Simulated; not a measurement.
# Pb2SrAl2, a composed functional: a self-consistent calculation at fixed positions

Program: an electronic-structure code (development build), plane waves with its own PAW datasets. The cell matches entry 7222882 of the Crystallography Open Database, at 1.029 times its volume per atom.

## Input

Lengths are in Å, energies in eV and positions fractional. Keys for the starting density, mixing and convergence are left out.

```yaml
crystal:
  lattice:
    - [0.0, 4.503353, 0.0]
    - [4.503353, 0.0, 0.0]
    - [2.251676, 2.251676, -5.649385]
  atoms:
    - { symbol: Pb, position: [0.378, 0.378, 0.244] }
    - { symbol: Pb, position: [0.622, 0.622, 0.756] }
    - { symbol: Sr, position: [0.0, 0.0, 0.0] }
    - { symbol: Al, position: [0.75, 0.25, 0.5] }
    - { symbol: Al, position: [0.25, 0.75, 0.5] }
kpoints:
  mp_grid: { grid: [4, 4, 3], shift: [0.5, 0.5, 0.5] }
magnetization:
  spin_polarized: false
scf:
  occupations: { method: gaussian, width: 0.1426 }
  lower_state_search: "off"
hamiltonian:
  pseudopotentials: { kind: paw }
  xc: { exchange: r2scan, correlation: pbe }
basis:
  ecutwfc: 500
```

## Result

- Free energy: -28472.7413 eV per cell, -5694.5483 eV per atom (its zero depends on the PAW datasets)
- Energy extrapolated to zero smearing: -28472.7371 eV per cell
- Valence electrons: 44
- k-points at the start of the run: 16
- Spin: not polarised

Electrons near each atom are the smooth valence density's integral over a sphere (radii in Å: Pb 1.40, Sr 1.40, Al 1.40). The spheres may overlap, only waves up to 11 Å⁻¹ are summed, and the values aren't ionic charges.

| Atom | Electrons |
|---|---|
| Pb 1 | 12.43 |
| Pb 2 | 12.43 |
| Sr 3 | 8.07 |
| Al 4 | 2.17 |
| Al 5 | 2.17 |

Long-wave Fourier components of the smooth valence density, as its integral over the cell times exp(-iG·r), in electrons:

| h k l | d, Å | Re | Im |
|---|---|---|---|
| 0 0 1 | 5.649 | 4.65 | 0.00 |
| 0 1 0 | 4.183 | -7.98 | 0.00 |
| 0 1 1 | 4.183 | -7.96 | 0.00 |
| 1 0 0 | 4.183 | -7.98 | 0.00 |
| 1 0 1 | 4.183 | -7.96 | 0.00 |
| 1 1 1 | 3.184 | 19.6 | 0.00 |
| 1 -1 0 | 3.184 | 19.6 | 0.00 |
| 0 1 2 | 2.889 | 14.0 | 0.00 |
| 0 1 -1 | 2.889 | 14.0 | 0.00 |
| 1 0 2 | 2.889 | 14.0 | 0.00 |
| 1 0 -1 | 2.889 | 14.0 | 0.00 |
| 0 0 2 | 2.825 | -9.29 | 0.00 |
| 1 1 2 | 2.774 | 5.27 | 0.00 |
| 1 1 0 | 2.774 | 5.27 | 0.00 |

This state isn't known to be the ground state.
